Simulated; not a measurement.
# Co3YbB2, PBE: a self-consistent calculation at fixed positions

Program: an electronic-structure code (development build), plane waves with its own PAW datasets. The cell matches entry 1510630 of the Crystallography Open Database, at 0.996 times its volume per atom.

## Input

Lengths are in Å, energies in eV and positions fractional. Keys for the starting density, mixing and convergence are left out.

```yaml
crystal:
  lattice:
    - [4.97784218, 0.0, 0.0]
    - [-2.48892109, 4.31094114, 0.0]
    - [0.0, 0.0, 3.01566367]
  atoms:
    - { symbol: Co, position: [0.5, 0.0, 0.5], spin: 3.0 }
    - { symbol: Co, position: [0.5, 0.5, 0.5], spin: 3.0 }
    - { symbol: Co, position: [0.0, 0.5, 0.5], spin: 3.0 }
    - { symbol: Yb, position: [0.0, 0.0, 0.0], spin: 1.0 }
    - { symbol: B, position: [0.3333, 0.6667, 0.0], spin: 0.0 }
    - { symbol: B, position: [0.6666, 0.3333, 0.0], spin: 0.0 }
kpoints:
  mp_grid: { grid: [4, 4, 6], shift: [0.0, 0.0, 0.5] }
magnetization:
  spin_polarized: true
scf:
  occupations: { method: fermi_dirac }
hamiltonian:
  pseudopotentials: { kind: paw }
  xc: pbe
basis:
  ecutwfc: 420
```

## Result

- Free energy: -29487.7157 eV per cell, -4914.6193 eV per atom (its zero depends on the PAW datasets)
- Energy extrapolated to zero smearing: -29487.5883 eV per cell
- Valence electrons: 81
- k-points at the start of the run: 21
- Spin: collinear
- Total spin moment of the cell: about 0.3 μB

Electrons near each atom are the smooth valence density's integral over a sphere (radii in Å: Co 1.39, Yb 1.40, B 1.15). The spheres may overlap, only waves up to 11 Å⁻¹ are summed, and the values aren't ionic charges. The spin moments are the program's own, from other spheres that don't overlap.

| Atom | Electrons | Spin moment, μB |
|---|---|---|
| Co 1 | 17.40 | 0.03 |
| Co 2 | 17.40 | 0.03 |
| Co 3 | 17.40 | 0.03 |
| Yb 4 | 22.17 | 0.20 |
| B 5 | 3.03 | 0.00 |
| B 6 | 3.03 | 0.00 |

Long-wave Fourier components of the smooth valence density, as its integral over the cell times exp(-iG·r), in electrons:

| h k l | d, Å | Re | Im |
|---|---|---|---|
| 0 1 0 | 4.311 | 2.91 | 0.00 |
| 1 0 0 | 4.311 | 2.91 | 0.00 |
| 1 -1 0 | 4.311 | 2.91 | 0.00 |
| 0 0 1 | 3.016 | -18.7 | 0.00 |
| 1 1 0 | 2.489 | 4.95 | 0.00 |
| 1 -2 0 | 2.489 | 4.95 | 0.00 |
| 2 -1 0 | 2.489 | 4.95 | 0.00 |
| 0 1 1 | 2.471 | 24.7 | 0.00 |
| 0 1 -1 | 2.471 | 24.7 | 0.00 |
| 1 0 1 | 2.471 | 24.7 | 0.00 |
| 1 0 -1 | 2.471 | 24.7 | 0.00 |
| 1 -1 1 | 2.471 | 24.7 | 0.00 |
| 1 -1 -1 | 2.471 | 24.7 | 0.00 |
| 0 2 0 | 2.155 | 42.5 | 0.00 |

This state isn't known to be the ground state.
